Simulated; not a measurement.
# Pb2S4N4C4, PBEsol: a self-consistent calculation at fixed positions

Program: an electronic-structure code (development build), plane waves with its own PAW datasets. The cell is a slab in vacuum. It was generated, and needn't be a real material.

## Input

Lengths are in Å, energies in eV and positions fractional. Keys for the starting density, mixing and convergence are left out.

```yaml
crystal:
  lattice:
    - [5.707563, 0.0, 0.0]
    - [-0.306615, 8.117523, 0.0]
    - [0.0, 0.0, 21.99192948]
  atoms:
    - { symbol: Pb, position: [0.206286, 0.221347, 0.59561823] }
    - { symbol: Pb, position: [0.372191, 0.731218, 0.54368522] }
    - { symbol: S, position: [0.934715, 0.310454, 0.48478601] }
    - { symbol: S, position: [0.375607, 0.162855, 0.38650542] }
    - { symbol: S, position: [0.298742, 0.670252, 0.41434543] }
    - { symbol: S, position: [0.848995, 0.813062, 0.51877325] }
    - { symbol: "N", position: [0.523328, 0.419853, 0.53021473] }
    - { symbol: "N", position: [0.374858, 0.036495, 0.50278138] }
    - { symbol: "N", position: [0.050798, 0.519813, 0.61349458] }
    - { symbol: "N", position: [0.872194, 0.9424, 0.39377555] }
    - { symbol: C, position: [0.704013, 0.380272, 0.51115811] }
    - { symbol: C, position: [0.358895, 0.093681, 0.45616671] }
    - { symbol: C, position: [0.531579, 0.589054, 0.39008381] }
    - { symbol: C, position: [0.851162, 0.892185, 0.44927561] }
kpoints:
  mp_grid: { grid: [3, 3, 1], shift: [0.5, 0.5, 0.0] }
magnetization:
  spin_polarized: false
scf:
  occupations: { method: fermi_dirac }
  lower_state_search: "off"
hamiltonian:
  pseudopotentials: { kind: paw }
  xc: pbesol
efield:
  axis: 3
  dipole_correction: true
  amplitude: 0.274
basis:
  ecutwfc: 420
```

## Result

- Free energy: -29536.0623 eV per cell, -2109.7187 eV per atom (its zero depends on the PAW datasets)
- Energy extrapolated to zero smearing: -29535.8891 eV per cell
- Valence electrons: 88
- k-points at the start of the run: 5
- Spin: not polarised

Electrons near each atom are the smooth valence density's integral over a sphere (radii in Å: Pb 1.40, S 1.32, N 1.02, C 1.06). The spheres may overlap, only waves up to 11 Å⁻¹ are summed, and the values aren't ionic charges.

| Atom | Electrons |
|---|---|
| Pb 1 | 11.75 |
| Pb 2 | 11.77 |
| S 3 | 5.69 |
| S 4 | 5.52 |
| S 5 | 5.57 |
| S 6 | 5.59 |
| N 7 | 5.30 |
| N 8 | 5.42 |
| N 9 | 4.21 |
| N 10 | 4.89 |
| C 11 | 4.96 |
| C 12 | 5.01 |
| C 13 | 3.53 |
| C 14 | 4.42 |

Long-wave Fourier components of the smooth valence density, as its integral over the cell times exp(-iG·r), in electrons:

| h k l | d, Å | Re | Im |
|---|---|---|---|
| 0 0 1 | 21.992 | -77.9 | 1.19 |
| 0 0 2 | 10.996 | 52.4 | -3.23 |
| 0 1 0 | 8.117 | 1.25 | -1.20 |
| 0 1 1 | 7.615 | 3.09 | -5.81 |
| 0 1 -1 | 7.615 | -5.83 | 5.99 |
| 0 0 3 | 7.331 | -22.7 | 6.15 |
| 0 1 2 | 6.531 | -4.95 | 11.9 |
| 0 1 -2 | 6.531 | 8.14 | -6.85 |
| 1 0 0 | 5.704 | -6.86 | -17.5 |
| 1 0 1 | 5.521 | 13.9 | 18.8 |
| 1 0 -1 | 5.521 | 0.17 | 10.0 |
| 0 0 4 | 5.498 | 0.24 | -9.05 |
| 0 1 3 | 5.441 | 3.31 | -14.2 |
| 0 1 -3 | 5.441 | -6.59 | 4.52 |

This state isn't known to be the ground state.
